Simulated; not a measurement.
# Y4Na4Cl8, PBEsol: a self-consistent calculation at fixed positions

Program: an electronic-structure code (development build), plane waves with its own PAW datasets. The cell is a known structure type with other elements put in, then strained and with its atoms displaced. It was generated, and needn't be a real material.

## Input

Lengths are in Å, energies in eV and positions fractional. Keys for the starting density, mixing and convergence are left out.

```yaml
crystal:
  lattice:
    - [-0.093057, 7.483231, 4.00908]
    - [5.793537, -0.100247, 4.192308]
    - [5.813861, -0.025417, -3.978364]
  atoms:
    - { symbol: "Y", position: [0.644476, 0.673588, 0.079746] }
    - { symbol: "Y", position: [0.383879, 0.314006, 0.926272] }
    - { symbol: Na, position: [0.132599, 0.447553, 0.309336] }
    - { symbol: Na, position: [0.87476, 0.589749, 0.68413] }
    - { symbol: "Y", position: [0.087769, 0.949684, 0.806767] }
    - { symbol: "Y", position: [0.929949, 0.004548, 0.217125] }
    - { symbol: Cl, position: [0.624374, 0.940555, 0.274047] }
    - { symbol: Cl, position: [0.628513, 0.419028, 0.833026] }
    - { symbol: Cl, position: [0.37184, 0.035029, 0.716087] }
    - { symbol: Cl, position: [0.380315, 0.563446, 0.139825] }
    - { symbol: Na, position: [0.633261, 0.211326, 0.552991] }
    - { symbol: Na, position: [0.360363, 0.816918, 0.441648] }
    - { symbol: Cl, position: [0.115502, 0.170528, 0.044954] }
    - { symbol: Cl, position: [0.133018, 0.711794, 0.58873] }
    - { symbol: Cl, position: [0.888591, 0.840025, 0.960227] }
    - { symbol: Cl, position: [0.859741, 0.292528, 0.418644] }
kpoints:
  mp_grid: { grid: [3, 3, 3], shift: [0.0, 0.0, 0.5] }
magnetization:
  spin_polarized: false
scf:
  occupations: { method: methfessel_paxton, width: 0.1664 }
  lower_state_search: "off"
hamiltonian:
  pseudopotentials: { kind: paw }
  xc: pbesol
basis:
  ecutwfc: 420
```

## Result

- Free energy: -29589.4832 eV per cell, -1849.3427 eV per atom (its zero depends on the PAW datasets)
- Energy extrapolated to zero smearing: -29589.4837 eV per cell
- Valence electrons: 136
- k-points at the start of the run: 14
- Spin: not polarised

Electrons near each atom are the smooth valence density's integral over a sphere (radii in Å: Y 1.40, Na 1.40, Cl 1.28). The spheres may overlap, only waves up to 11 Å⁻¹ are summed, and the values aren't ionic charges.

| Atom | Electrons |
|---|---|
| Y 1 | 9.01 |
| Y 2 | 9.01 |
| Na 3 | 8.25 |
| Na 4 | 8.26 |
| Y 5 | 9.16 |
| Y 6 | 9.20 |
| Cl 7 | 6.27 |
| Cl 8 | 6.27 |
| Cl 9 | 6.25 |
| Cl 10 | 6.29 |
| Na 11 | 8.33 |
| Na 12 | 8.31 |
| Cl 13 | 6.31 |
| Cl 14 | 6.36 |
| Cl 15 | 6.42 |
| Cl 16 | 6.29 |

Long-wave Fourier components of the smooth valence density, as its integral over the cell times exp(-iG·r), in electrons:

| h k l | d, Å | Re | Im |
|---|---|---|---|
| 1 0 0 | 7.518 | 4.44 | -0.06 |
| 0 1 0 | 6.208 | 4.26 | 3.65 |
| 1 1 0 | 6.079 | 8.80 | 2.95 |
| 0 0 1 | 6.074 | 4.94 | -0.55 |
| 1 0 -1 | 6.061 | -4.99 | 0.33 |
| 0 1 1 | 5.803 | 1.51 | 0.09 |
| 1 -1 -1 | 4.643 | 4.93 | 2.14 |
| 1 1 1 | 4.546 | -3.27 | 2.32 |
| 1 1 -1 | 4.084 | -1.41 | -0.38 |
| 1 -1 0 | 4.075 | 5.40 | -6.04 |
| 1 0 1 | 4.004 | -0.27 | -1.03 |
| 2 0 -1 | 3.993 | 9.21 | -0.86 |
| 2 1 0 | 3.967 | 2.66 | 1.09 |
| 2 0 0 | 3.759 | 3.62 | -0.82 |

This state isn't known to be the ground state.
